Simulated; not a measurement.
# K3Au3Sb2, r2SCANh: a self-consistent calculation at fixed positions

Program: an electronic-structure code (development build), plane waves with its own PAW datasets. The cell is strained, with displaced atoms. It was generated, and needn't be a real material.

## Input

Lengths are in Å, energies in eV and positions fractional. Keys for the starting density, mixing and convergence are left out.

```yaml
crystal:
  lattice:
    - [6.350492, 0.009354, -0.000172]
    - [-3.167145, 5.489403, -0.001162]
    - [-3.172745, 1.825015, 7.340258]
  atoms:
    - { symbol: K, position: [0.520576, 0.511725, 0.532771] }
    - { symbol: Au, position: [0.489939, 0.949906, 0.055242] }
    - { symbol: Au, position: [0.924512, 0.489497, 0.035191] }
    - { symbol: Au, position: [0.494699, 0.461375, 0.028177] }
    - { symbol: Sb, position: [0.216588, 0.703184, 0.730471] }
    - { symbol: Sb, position: [0.738026, 0.279766, 0.24457] }
    - { symbol: K, position: [0.039935, 0.933533, 0.218647] }
    - { symbol: K, position: [0.887217, 0.022948, 0.749084] }
kpoints:
  mp_grid: { grid: [2, 2, 2], shift: [0, 0, 0] }
magnetization:
  spin_polarized: false
scf:
  occupations: { method: fermi_dirac }
hamiltonian:
  pseudopotentials: { kind: paw }
  xc: r2scanh
basis:
  ecutwfc: 500
```

## Result

The hybrid ran on the mesh above. Its free energy and density were then corrected to a 4×4×3 mesh, by adding the change that an r2SCAN run showed between the two meshes.

- Free energy: -57111.8823 eV per cell, -7138.9853 eV per atom (its zero depends on the PAW datasets)
- Valence electrons: 114
- k-points at the start of the run: 8
- Spin: not polarised

Electrons near each atom are the smooth valence density's integral over a sphere (radii in Å: K 1.40, Au 1.40, Sb 1.40). The spheres may overlap, only waves up to 11 Å⁻¹ are summed, and the values aren't ionic charges.

| Atom | Electrons |
|---|---|
| K 1 | 7.79 |
| Au 2 | 17.83 |
| Au 3 | 18.34 |
| Au 4 | 18.19 |
| Sb 5 | 13.08 |
| Sb 6 | 14.22 |
| K 7 | 7.84 |
| K 8 | 7.83 |

Long-wave Fourier components of the smooth valence density, as its integral over the cell times exp(-iG·r), in electrons:

| h k l | d, Å | Re | Im |
|---|---|---|---|
| 0 0 1 | 7.341 | 43.2 | -11.1 |
| 1 0 0 | 5.341 | -11.0 | 9.75 |
| 0 1 0 | 5.331 | -15.9 | 2.19 |
| 1 -1 -1 | 5.328 | -3.88 | -12.6 |
| 1 0 -1 | 4.925 | -27.7 | 0.41 |
| 0 1 1 | 4.915 | -27.0 | -2.88 |
| 1 -1 0 | 4.914 | -21.3 | -7.16 |
| 1 0 1 | 3.892 | 8.32 | 10.8 |
| 0 1 -1 | 3.890 | 9.54 | -0.86 |
| 1 -1 -2 | 3.888 | 11.2 | -13.2 |
| 0 0 2 | 3.670 | 9.16 | -27.3 |
| 1 0 -2 | 3.440 | -27.3 | -5.26 |
| 1 -1 1 | 3.436 | -26.0 | -0.32 |
| 0 1 2 | 3.436 | -20.9 | 2.01 |

This state isn't known to be the ground state.
